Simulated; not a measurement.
# Y4O4Cl4, r2SCAN: a self-consistent calculation at fixed positions

Program: an electronic-structure code (development build), plane waves with its own PAW datasets. The cell is a slab in vacuum. It was generated, and needn't be a real material.

## Input

Lengths are in Å, energies in eV and positions fractional. Keys for the starting density, mixing and convergence are left out.

```yaml
crystal:
  lattice:
    - [3.831636, 0.0, 0.0]
    - [0.122464, -3.908457, 0.0]
    - [0.0, 0.0, 28.76438562]
  atoms:
    - { symbol: "Y", position: [0.513632, 0.991355, 0.29550431] }
    - { symbol: "Y", position: [0.545013, 0.203382, 0.51814909] }
    - { symbol: "Y", position: [0.949178, 0.563825, 0.43811318] }
    - { symbol: "Y", position: [0.087041, 0.742632, 0.66481962] }
    - { symbol: O, position: [0.04992, 0.1051, 0.47605067] }
    - { symbol: O, position: [0.132878, 0.271747, 0.70449569] }
    - { symbol: O, position: [0.503861, 0.652266, 0.47882278] }
    - { symbol: O, position: [0.541604, 0.798941, 0.69734681] }
    - { symbol: Cl, position: [0.544282, 0.128469, 0.39639131] }
    - { symbol: Cl, position: [0.587161, 0.227217, 0.61324057] }
    - { symbol: Cl, position: [0.005826, 0.534447, 0.33480699] }
    - { symbol: Cl, position: [0.010739, 0.684971, 0.56014195] }
kpoints:
  mp_grid: { grid: [5, 5, 1], shift: [0.0, 0.5, 0.0] }
magnetization:
  spin_polarized: false
scf:
  occupations: { method: fermi_dirac, width: 0.0169 }
  lower_state_search: "off"
hamiltonian:
  pseudopotentials: { kind: paw }
  xc: r2scan
efield:
  axis: 3
  dipole_correction: true
basis:
  ecutwfc: 500
```

## Result

- Free energy: -22063.8590 eV per cell, -1838.6549 eV per atom (its zero depends on the PAW datasets)
- Energy extrapolated to zero smearing: -22063.8554 eV per cell
- Valence electrons: 96
- k-points at the start of the run: 13
- Spin: not polarised

Electrons near each atom are the smooth valence density's integral over a sphere (radii in Å: Y 1.40, O 0.95, Cl 1.28). The spheres may overlap, only waves up to 11 Å⁻¹ are summed, and the values aren't ionic charges.

| Atom | Electrons |
|---|---|
| Y 1 | 8.69 |
| Y 2 | 8.99 |
| Y 3 | 9.12 |
| Y 4 | 9.10 |
| O 5 | 5.78 |
| O 6 | 5.40 |
| O 7 | 5.81 |
| O 8 | 5.51 |
| Cl 9 | 6.34 |
| Cl 10 | 6.31 |
| Cl 11 | 6.29 |
| Cl 12 | 6.33 |

Long-wave Fourier components of the smooth valence density, as the integral over the cell of the density times exp(-iG·r), in electrons:

| h k l | d, Å | Re | Im |
|---|---|---|---|
| 0 0 1 | 28.764 | -65.7 | 2.72 |
| 0 0 2 | 14.382 | 10.1 | -0.96 |
| 0 0 3 | 9.588 | 12.3 | -5.73 |
| 0 0 4 | 7.191 | 6.81 | 11.5 |
| 0 0 5 | 5.753 | -25.6 | -10.2 |
| 0 0 6 | 4.794 | 15.3 | 3.73 |
| 0 0 7 | 4.109 | 7.52 | -0.02 |
| 0 1 0 | 3.909 | 1.46 | 1.41 |
| 0 1 1 | 3.873 | -1.46 | -0.75 |
| 0 1 -1 | 3.873 | 4.73 | 2.60 |
| 1 0 0 | 3.830 | -1.75 | 0.39 |
| 1 0 1 | 3.796 | 5.59 | 1.65 |
| 1 0 -1 | 3.796 | -5.12 | -6.79 |
| 0 1 2 | 3.772 | -2.37 | -6.51 |

This state isn't known to be the ground state.
